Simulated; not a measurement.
# Zn2Na2Sb2, r2SCAN with spin-orbit coupling: a self-consistent calculation at fixed positions

Program: an electronic-structure code (development build), plane waves with its own PAW datasets. The cell matches entry 7221369 of the Crystallography Open Database, at 0.979 times its volume per atom.

## Input

Lengths are in Å, energies in eV and positions fractional. Keys for the starting density, mixing and convergence are left out.

```yaml
crystal:
  lattice:
    - [4.408713, 0.0, 0.0]
    - [0.0, 4.408713, 0.0]
    - [0.0, 0.0, 7.437221]
  atoms:
    - { symbol: Zn, position: [0.75, 0.25, 0.5] }
    - { symbol: Zn, position: [0.25, 0.75, 0.5] }
    - { symbol: Na, position: [0.25, 0.25, 0.153] }
    - { symbol: Na, position: [0.75, 0.75, 0.847] }
    - { symbol: Sb, position: [0.25, 0.25, 0.721] }
    - { symbol: Sb, position: [0.75, 0.75, 0.279] }
kpoints:
  mp_grid: { grid: [4, 4, 3], shift: [0.0, 0.0, 0.0] }
magnetization:
  noncollinear: true
  spin_orbit: true
scf:
  occupations: { method: fermi_dirac }
hamiltonian:
  pseudopotentials: { kind: paw_fr }
  xc: r2scan
basis:
  ecutwfc: 500
```

## Result

- Free energy: -22602.9674 eV per cell, -3767.1612 eV per atom (its zero depends on the PAW datasets)
- Energy extrapolated to zero smearing: -22602.9534 eV per cell
- Valence electrons: 72
- k-points at the start of the run: 12
- Spin: spinor wavefunctions, with every site's spin moment under 0.01 μB

Electrons near each atom are the smooth valence density's integral over a sphere (radii in Å: Zn 1.40, Na 1.40, Sb 1.40). The spheres may overlap, only waves up to 11 Å⁻¹ are summed, and the values aren't ionic charges.

| Atom | Electrons |
|---|---|
| Zn 1 | 11.22 |
| Zn 2 | 11.22 |
| Na 3 | 8.23 |
| Na 4 | 8.23 |
| Sb 5 | 13.22 |
| Sb 6 | 13.22 |

Long-wave Fourier components of the smooth valence density, as its integral over the cell times exp(-iG·r), in electrons:

| h k l | d, Å | Re | Im |
|---|---|---|---|
| 0 0 1 | 7.437 | -17.7 | 0.00 |
| 0 1 1 | 3.792 | 9.06 | 0.00 |
| 0 1 -1 | 3.792 | -9.06 | 0.00 |
| 1 0 1 | 3.792 | 9.06 | 0.00 |
| 1 0 -1 | 3.792 | -9.06 | 0.00 |
| 0 0 2 | 3.719 | -5.88 | 0.00 |
| 1 1 0 | 3.117 | -14.6 | 0.00 |
| 1 -1 0 | 3.117 | 14.6 | 0.00 |
| 1 1 1 | 2.875 | -20.9 | 0.00 |
| 1 1 -1 | 2.875 | -20.9 | 0.00 |
| 1 -1 1 | 2.875 | 20.9 | 0.00 |
| 1 -1 -1 | 2.875 | 20.9 | 0.00 |
| 0 1 2 | 2.842 | -18.2 | 0.00 |
| 0 1 -2 | 2.842 | 18.2 | 0.00 |

This state isn't known to be the ground state.
